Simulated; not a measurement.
# Pd4Lu4Pb2, r2SCAN: a self-consistent calculation at fixed positions

Program: an electronic-structure code (development build), plane waves with its own PAW datasets. The cell matches entry 1532880 of the Crystallography Open Database, at 1.000 times its volume per atom.

## Input

Lengths are in Å, energies in eV and positions fractional. Keys for the starting density, mixing and convergence are left out.

```yaml
crystal:
  lattice:
    - [7.693003, 0.0, 0.0]
    - [0.0, 7.693003, 0.0]
    - [0.0, 0.0, 3.559901]
  atoms:
    - { symbol: Pd, position: [0.3717, 0.8717, 0.0] }
    - { symbol: Pd, position: [0.1283, 0.3717, 0.0] }
    - { symbol: Pd, position: [0.6283, 0.1283, 0.0] }
    - { symbol: Pd, position: [0.8717, 0.6283, 0.0] }
    - { symbol: Lu, position: [0.1684, 0.6684, 0.5] }
    - { symbol: Lu, position: [0.3316, 0.1684, 0.5] }
    - { symbol: Lu, position: [0.8316, 0.3316, 0.5] }
    - { symbol: Lu, position: [0.6684, 0.8316, 0.5] }
    - { symbol: Pb, position: [0.0, 0.0, 0.0] }
    - { symbol: Pb, position: [0.5, 0.5, 0.0] }
kpoints:
  mp_grid: { grid: [3, 3, 5], shift: [0.5, 0.5, 0.0] }
magnetization:
  spin_polarized: false
scf:
  occupations: { method: fermi_dirac }
  lower_state_search: "off"
hamiltonian:
  pseudopotentials: { kind: paw }
  xc: r2scan
basis:
  ecutwfc: 500
```

## Result

- Free energy: -110767.9889 eV per cell, -11076.7989 eV per atom (its zero depends on the PAW datasets)
- Energy extrapolated to zero smearing: -110767.8856 eV per cell
- Valence electrons: 200
- k-points at the start of the run: 9
- Spin: not polarised

Electrons near each atom are the smooth valence density's integral over a sphere (radii in Å: Pd 1.40, Lu 1.40, Pb 1.40). The spheres may overlap, only waves up to 11 Å⁻¹ are summed, and the values aren't ionic charges.

| Atom | Electrons |
|---|---|
| Pd 1 | 17.45 |
| Pd 2 | 17.45 |
| Pd 3 | 17.45 |
| Pd 4 | 17.45 |
| Lu 5 | 22.89 |
| Lu 6 | 22.89 |
| Lu 7 | 22.89 |
| Lu 8 | 22.89 |
| Pb 9 | 12.14 |
| Pb 10 | 12.14 |

Long-wave Fourier components of the smooth valence density, as its integral over the cell times exp(-iG·r), in electrons:

| h k l | d, Å | Re | Im |
|---|---|---|---|
| 1 1 0 | 5.440 | -28.5 | 0.00 |
| 1 -1 0 | 5.440 | -28.5 | 0.00 |
| 0 2 0 | 3.846 | -23.8 | 0.00 |
| 2 0 0 | 3.846 | -23.8 | 0.00 |
| 0 0 1 | 3.560 | -4.61 | 0.00 |
| 1 2 0 | 3.440 | -17.9 | 0.00 |
| 1 -2 0 | 3.440 | 17.9 | 0.00 |
| 2 1 0 | 3.440 | 17.9 | 0.00 |
| 2 -1 0 | 3.440 | -17.9 | 0.00 |
| 1 1 1 | 2.979 | 9.11 | 0.00 |
| 1 1 -1 | 2.979 | 9.11 | 0.00 |
| 1 -1 1 | 2.979 | 9.11 | 0.00 |
| 1 -1 -1 | 2.979 | 9.11 | 0.00 |
| 2 2 0 | 2.720 | 31.0 | 0.00 |

This state isn't known to be the ground state.
